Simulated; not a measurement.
# Ca2SbIn3S8, a composed functional: a self-consistent calculation at fixed positions

Program: an electronic-structure code (development build), plane waves with its own PAW datasets. The cell is a crystal's, with a point defect. It was generated, and needn't be a real material.

## Input

Lengths are in Å, energies in eV and positions fractional. Keys for the starting density, mixing and convergence are left out.

```yaml
crystal:
  lattice:
    - [0.175595, 5.373624, 5.364265]
    - [5.315828, 0.221848, 5.318012]
    - [5.41012, 5.421663, 0.127557]
  atoms:
    - { symbol: Ca, position: [0.009624, 0.964249, 0.0275] }
    - { symbol: Ca, position: [0.283482, 0.220144, 0.269008] }
    - { symbol: Sb, position: [0.664906, 0.598064, 0.650902] }
    - { symbol: In, position: [0.153308, 0.622922, 0.586718] }
    - { symbol: In, position: [0.634713, 0.625231, 0.123681] }
    - { symbol: In, position: [0.638259, 0.105176, 0.617331] }
    - { symbol: S, position: [0.370348, 0.429172, 0.353242] }
    - { symbol: S, position: [0.442436, 0.87151, 0.840598] }
    - { symbol: S, position: [0.376288, 0.400604, 0.814442] }
    - { symbol: S, position: [0.826792, 0.439525, 0.859324] }
    - { symbol: S, position: [0.840109, 0.364884, 0.37453] }
    - { symbol: S, position: [0.854824, 0.821274, 0.848666] }
    - { symbol: S, position: [0.393404, 0.831934, 0.375553] }
    - { symbol: S, position: [0.848347, 0.82843, 0.461525] }
kpoints:
  mp_grid: { grid: [3, 3, 3], shift: [0.0, 0.5, 0.0] }
magnetization:
  spin_polarized: false
scf:
  occupations: { method: gaussian, width: 0.0547 }
  lower_state_search: "off"
hamiltonian:
  pseudopotentials: { kind: paw }
  xc: { exchange: { rpw86: 0.16, b88: 0.84 }, correlation: vwn5 }
basis:
  ecutwfc: 420
```

## Result

- Free energy: -34686.1908 eV per cell, -2477.5851 eV per atom (its zero depends on the PAW datasets)
- Energy extrapolated to zero smearing: -34686.1908 eV per cell
- Valence electrons: 122
- k-points at the start of the run: 14
- Spin: not polarised

Electrons near each atom are the smooth valence density's integral over a sphere (radii in Å: Ca 1.40, Sb 1.40, In 1.40, S 1.32). The spheres may overlap, only waves up to 11 Å⁻¹ are summed, and the values aren't ionic charges.

| Atom | Electrons |
|---|---|
| Ca 1 | 8.45 |
| Ca 2 | 8.77 |
| Sb 3 | 13.88 |
| In 4 | 11.95 |
| In 5 | 11.94 |
| In 6 | 11.89 |
| S 7 | 5.71 |
| S 8 | 5.75 |
| S 9 | 5.54 |
| S 10 | 6.05 |
| S 11 | 5.56 |
| S 12 | 5.75 |
| S 13 | 5.70 |
| S 14 | 5.96 |

Long-wave Fourier components of the smooth valence density, as its integral over the cell times exp(-iG·r), in electrons:

| h k l | d, Å | Re | Im |
|---|---|---|---|
| 1 1 1 | 6.298 | -7.55 | -16.3 |
| 0 0 1 | 6.099 | -14.3 | 10.6 |
| 1 0 0 | 6.026 | -12.9 | 14.5 |
| 0 1 0 | 5.955 | -13.8 | 15.9 |
| 1 0 1 | 5.279 | -8.55 | 0.16 |
| 1 1 0 | 5.275 | -2.77 | -1.04 |
| 0 1 1 | 5.270 | -2.27 | -1.89 |
| 1 1 2 | 3.828 | 14.1 | 5.30 |
| 2 1 1 | 3.793 | 14.5 | 2.71 |
| 1 2 1 | 3.755 | 14.0 | 1.26 |
| 1 0 -1 | 3.702 | 17.2 | 2.45 |
| 0 1 -1 | 3.673 | 14.8 | 3.64 |
| 1 -1 0 | 3.639 | 14.3 | -4.89 |
| 2 1 2 | 3.262 | 7.25 | -18.3 |

This state isn't known to be the ground state.
